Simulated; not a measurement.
# Ag2Co2Nb8, r2SCAN +U: a self-consistent calculation at fixed positions

Program: an electronic-structure code (development build), plane waves with its own PAW datasets. The cell is a known structure type with other elements put in, at an estimated volume. It was generated, and needn't be a real material.

## Input

Lengths are in Å, energies in eV and positions fractional. Keys for the starting density, mixing and convergence are left out.

```yaml
crystal:
  lattice:
    - [6.229547, 0.0, 0.0]
    - [0.0, 6.229547, 0.0]
    - [0.0, 0.0, 5.08709]
  atoms:
    - { symbol: Ag, position: [0.5, 0.5, 0.25] }
    - { symbol: Ag, position: [0.5, 0.5, 0.75] }
    - { symbol: Co, position: [0.0, 0.0, 0.25] }
    - { symbol: Co, position: [0.0, 0.0, 0.75] }
    - { symbol: Nb, position: [0.162, 0.662, 0.0] }
    - { symbol: Nb, position: [0.338, 0.162, 0.0] }
    - { symbol: Nb, position: [0.838, 0.338, 0.0] }
    - { symbol: Nb, position: [0.662, 0.838, 0.0] }
    - { symbol: Nb, position: [0.162, 0.338, 0.5] }
    - { symbol: Nb, position: [0.338, 0.838, 0.5] }
    - { symbol: Nb, position: [0.838, 0.662, 0.5] }
    - { symbol: Nb, position: [0.662, 0.162, 0.5] }
kpoints:
  mp_grid: { grid: [3, 3, 4], shift: [0.5, 0.5, 0.5] }
magnetization:
  spin_polarized: false
scf:
  occupations: { method: fermi_dirac }
  lower_state_search: "off"
hamiltonian:
  pseudopotentials: { kind: paw }
  xc: r2scan
  hubbard:
    projectors: all-electron-ortho-atomic
    sites: [{ species: Co, l: d, u: 1.92, j: 0.41 }]
basis:
  ecutwfc: 500
```

## Result

- Free energy: -61973.7254 eV per cell, -5164.4771 eV per atom (its zero depends on the PAW datasets)
- Energy extrapolated to zero smearing: -61973.4923 eV per cell
- Valence electrons: 176
- k-points at the start of the run: 6
- Spin: not polarised

Electrons near each atom are the smooth valence density's integral over a sphere (radii in Å: Ag 1.40, Co 1.39, Nb 1.40). The spheres may overlap, only waves up to 11 Å⁻¹ are summed, and the values aren't ionic charges.

| Atom | Electrons |
|---|---|
| Ag 1 | 18.95 |
| Ag 2 | 18.95 |
| Co 3 | 17.09 |
| Co 4 | 17.09 |
| Nb 5 | 11.34 |
| Nb 6 | 11.34 |
| Nb 7 | 11.34 |
| Nb 8 | 11.34 |
| Nb 9 | 11.34 |
| Nb 10 | 11.34 |
| Nb 11 | 11.34 |
| Nb 12 | 11.34 |

Eigenvalues of the Hubbard occupation matrices (for one spin):

- Co 3 3d: 0.67 0.77 0.80 0.85 0.85
- Co 4 3d: 0.67 0.77 0.80 0.85 0.85

Long-wave Fourier components of the smooth valence density, as its integral over the cell times exp(-iG·r), in electrons:

| h k l | d, Å | Re | Im |
|---|---|---|---|
| 0 1 0 | 6.229 | -2.60 | 0.00 |
| 1 0 0 | 6.229 | -2.60 | 0.00 |
| 1 1 0 | 4.405 | 39.6 | 0.00 |
| 1 -1 0 | 4.405 | 39.6 | 0.00 |
| 0 2 0 | 3.115 | 26.3 | 0.00 |
| 2 0 0 | 3.115 | 26.3 | 0.00 |
| 1 2 0 | 2.786 | 0.55 | 0.00 |
| 1 -2 0 | 2.786 | 0.55 | 0.00 |
| 2 1 0 | 2.786 | 0.55 | 0.00 |
| 2 -1 0 | 2.786 | 0.55 | 0.00 |
| 0 0 2 | 2.543 | -1.35 | 0.00 |
| 1 2 1 | 2.443 | -31.3 | 0.00 |
| 1 2 -1 | 2.443 | -31.3 | 0.00 |
| 1 -2 1 | 2.443 | 31.3 | 0.00 |

This state isn't known to be the ground state.
